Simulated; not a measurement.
# SrS, r2SCAN: a self-consistent calculation at fixed positions

Program: an electronic-structure code (development build), plane waves with its own PAW datasets. The cell is a known structure type with other elements put in, then strained and with its atoms displaced. It was generated, and needn't be a real material.

## Input

Lengths are in Å, energies in eV and positions fractional. Keys for the starting density, mixing and convergence are left out.

```yaml
crystal:
  lattice:
    - [-0.053011, 2.806704, 2.845285]
    - [2.852992, -0.060297, 2.852571]
    - [2.857206, 2.818204, -0.064511]
  atoms:
    - { symbol: Sr, position: [0.002108, 0.981941, 0.983257] }
    - { symbol: S, position: [0.454055, 0.540896, 0.484644] }
kpoints:
  mp_grid: { grid: [5, 5, 5], shift: [0.5, 0.5, 0.5] }
magnetization:
  spin_polarized: false
scf:
  occupations: { method: fermi_dirac }
  lower_state_search: "off"
hamiltonian:
  pseudopotentials: { kind: paw }
  xc: r2scan
basis:
  ecutwfc: 500
```

## Result

- Free energy: -4465.4725 eV per cell, -2232.7363 eV per atom (its zero depends on the PAW datasets)
- Energy extrapolated to zero smearing: -4465.4725 eV per cell
- Valence electrons: 16
- k-points at the start of the run: 63
- Spin: not polarised

Electrons near each atom are the smooth valence density's integral over a sphere (radii in Å: Sr 1.40, S 1.32). The spheres may overlap, only waves up to 11 Å⁻¹ are summed, and the values aren't ionic charges.

| Atom | Electrons |
|---|---|
| Sr 1 | 8.16 |
| S 2 | 5.52 |

Long-wave Fourier components of the smooth valence density, as the integral over the cell of the density times exp(-iG·r), in electrons:

| h k l | d, Å | Re | Im |
|---|---|---|---|
| 0 0 1 | 3.342 | 1.99 | 0.24 |
| 0 1 0 | 3.337 | 2.08 | 1.43 |
| 1 0 0 | 3.324 | 2.13 | -0.99 |
| 1 1 1 | 3.244 | 1.91 | 0.65 |
| 0 1 1 | 2.881 | 6.86 | 0.53 |
| 1 1 0 | 2.880 | 6.98 | 0.52 |
| 1 0 1 | 2.842 | 6.64 | 1.36 |
| 1 0 -1 | 2.058 | 3.33 | -0.12 |
| 0 1 -1 | 2.049 | 3.26 | -0.29 |
| 1 -1 0 | 2.041 | 3.13 | 0.15 |
| 1 2 1 | 2.017 | 3.04 | 0.63 |
| 1 1 2 | 2.006 | 2.96 | 0.88 |
| 2 1 1 | 1.998 | 2.95 | 0.76 |
| 1 1 -1 | 1.754 | 1.30 | 0.01 |

This state isn't known to be the ground state.
